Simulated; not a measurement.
# Au2Sr2Sb2, a composed functional: a self-consistent calculation at fixed positions

Program: an electronic-structure code (development build), plane waves with its own PAW datasets. The cell matches entry 1510286 of the Crystallography Open Database, at 1.004 times its volume per atom.

## Input

Lengths are in Å, energies in eV and positions fractional. Keys for the starting density, mixing and convergence are left out.

```yaml
crystal:
  lattice:
    - [2.3393, 4.051785, 0.0]
    - [-2.3393, 4.051785, 0.0]
    - [0.0, 0.0, 8.708284]
  atoms:
    - { symbol: Au, position: [0.0, 0.0, 0.0] }
    - { symbol: Au, position: [0.0, 0.0, 0.5] }
    - { symbol: Sr, position: [0.3333, 0.3334, 0.25] }
    - { symbol: Sr, position: [0.6666, 0.6667, 0.75] }
    - { symbol: Sb, position: [0.3333, 0.3334, 0.75] }
    - { symbol: Sb, position: [0.6666, 0.6667, 0.25] }
kpoints:
  mp_grid: { grid: [5, 5, 2], shift: [0.0, 0.0, 0.0] }
magnetization:
  spin_polarized: false
scf:
  occupations: { method: fermi_dirac }
  lower_state_search: "off"
hamiltonian:
  pseudopotentials: { kind: paw }
  xc: { exchange: r2scan, correlation: pbe }
basis:
  ecutwfc: 500
```

## Result

- Free energy: -46427.8452 eV per cell, -7737.9742 eV per atom (its zero depends on the PAW datasets)
- Energy extrapolated to zero smearing: -46427.8029 eV per cell
- Valence electrons: 88
- k-points at the start of the run: 18
- Spin: not polarised

Electrons near each atom are the smooth valence density's integral over a sphere (radii in Å: Au 1.40, Sr 1.40, Sb 1.40). The spheres may overlap, only waves up to 11 Å⁻¹ are summed, and the values aren't ionic charges.

| Atom | Electrons |
|---|---|
| Au 1 | 17.68 |
| Au 2 | 17.68 |
| Sr 3 | 8.33 |
| Sr 4 | 8.33 |
| Sb 5 | 13.30 |
| Sb 6 | 13.30 |

Long-wave Fourier components of the smooth valence density, as its integral over the cell times exp(-iG·r), in electrons:

| h k l | d, Å | Re | Im |
|---|---|---|---|
| 0 0 2 | 4.354 | -6.16 | 0.00 |
| 0 1 0 | 4.052 | 11.8 | 0.01 |
| 1 0 0 | 4.052 | 11.8 | -0.01 |
| 1 1 0 | 4.052 | 11.9 | 0.00 |
| 0 1 1 | 3.674 | 8.11 | 0.00 |
| 0 1 -1 | 3.674 | -8.11 | 0.00 |
| 1 0 1 | 3.674 | 8.11 | 0.00 |
| 1 0 -1 | 3.674 | -8.11 | 0.00 |
| 1 1 1 | 3.674 | -8.11 | 0.00 |
| 1 1 -1 | 3.674 | 8.11 | 0.00 |
| 0 1 2 | 2.966 | 36.7 | 0.00 |
| 0 1 -2 | 2.966 | 36.7 | 0.00 |
| 1 0 2 | 2.966 | 36.7 | 0.00 |
| 1 0 -2 | 2.966 | 36.7 | 0.00 |

This state isn't known to be the ground state.
